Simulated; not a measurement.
# Ge8Li8, PBE: a self-consistent calculation at fixed positions

Program: an electronic-structure code (development build), plane waves with its own PAW datasets. The cell is a crystal's, with a point defect. It was generated, and needn't be a real material.

## Input

Lengths are in Å, energies in eV and positions fractional. Keys for the starting density, mixing and convergence are left out.

```yaml
crystal:
  lattice:
    - [-0.030703, -0.073953, 5.716731]
    - [4.821725, -4.76039, 2.894871]
    - [4.898878, 4.80684, -2.946701]
  atoms:
    - { symbol: Ge, position: [0.570867, 0.193631, 0.041018] }
    - { symbol: Ge, position: [0.245097, 0.451735, 0.166599] }
    - { symbol: Ge, position: [0.130615, 0.351192, 0.44381] }
    - { symbol: Ge, position: [0.036174, 0.044916, 0.351724] }
    - { symbol: Ge, position: [0.43149, 0.83925, 0.943234] }
    - { symbol: Li, position: [0.801092, 0.549558, 0.819408] }
    - { symbol: Ge, position: [0.810929, 0.64601, 0.525108] }
    - { symbol: Ge, position: [0.005437, 0.935722, 0.67098] }
    - { symbol: Li, position: [0.971633, 0.182492, 0.930763] }
    - { symbol: Li, position: [0.661364, 0.557891, 0.184802] }
    - { symbol: Li, position: [0.674099, 0.301865, 0.534297] }
    - { symbol: Li, position: [0.476326, 0.992081, 0.299079] }
    - { symbol: Li, position: [0.045233, 0.831087, 0.030668] }
    - { symbol: Li, position: [0.347333, 0.491814, 0.822868] }
    - { symbol: Ge, position: [0.29015, 0.675865, 0.441302] }
    - { symbol: Li, position: [0.555957, 0.993326, 0.702461] }
kpoints:
  mp_grid: { grid: [4, 3, 3], shift: [0.5, 0.0, 0.0] }
magnetization:
  spin_polarized: false
scf:
  occupations: { method: fermi_dirac }
  lower_state_search: "off"
hamiltonian:
  pseudopotentials: { kind: paw }
  xc: pbe
basis:
  ecutwfc: 420
```

## Result

- Free energy: -35999.1378 eV per cell, -2249.9461 eV per atom (its zero depends on the PAW datasets)
- Energy extrapolated to zero smearing: -35999.0691 eV per cell
- Valence electrons: 136
- k-points at the start of the run: 18
- Spin: not polarised

Electrons near each atom are the smooth valence density's integral over a sphere (radii in Å: Ge 1.40, Li 1.40). The spheres may overlap, only waves up to 11 Å⁻¹ are summed, and the values aren't ionic charges.

| Atom | Electrons |
|---|---|
| Ge 1 | 12.88 |
| Ge 2 | 13.04 |
| Ge 3 | 13.01 |
| Ge 4 | 13.02 |
| Ge 5 | 13.01 |
| Li 6 | 2.84 |
| Ge 7 | 13.04 |
| Ge 8 | 13.02 |
| Li 9 | 2.77 |
| Li 10 | 2.97 |
| Li 11 | 2.75 |
| Li 12 | 2.73 |
| Li 13 | 2.81 |
| Li 14 | 2.78 |
| Ge 15 | 12.90 |
| Li 16 | 2.79 |

Long-wave Fourier components of the smooth valence density, as its integral over the cell times exp(-iG·r), in electrons:

| h k l | d, Å | Re | Im |
|---|---|---|---|
| 0 0 1 | 6.823 | -15.4 | -12.5 |
| 0 1 0 | 6.759 | 1.13 | 7.11 |
| 1 1 -1 | 4.953 | -7.23 | 5.78 |
| 1 0 -1 | 4.949 | -18.0 | 2.75 |
| 1 1 0 | 4.904 | 6.49 | 5.82 |
| 0 1 1 | 4.860 | -5.70 | 1.84 |
| 1 0 0 | 4.841 | 8.87 | -19.3 |
| 0 1 -1 | 4.745 | 24.4 | -23.2 |
| 1 0 -2 | 3.494 | -25.3 | -0.01 |
| 1 1 -2 | 3.473 | -37.4 | -9.09 |
| 1 2 0 | 3.445 | 41.6 | -2.01 |
| 1 2 -1 | 3.441 | 12.6 | -11.3 |
| 1 -1 -1 | 3.437 | -34.0 | -0.52 |
| 1 1 1 | 3.423 | 5.94 | 9.02 |

This state isn't known to be the ground state.
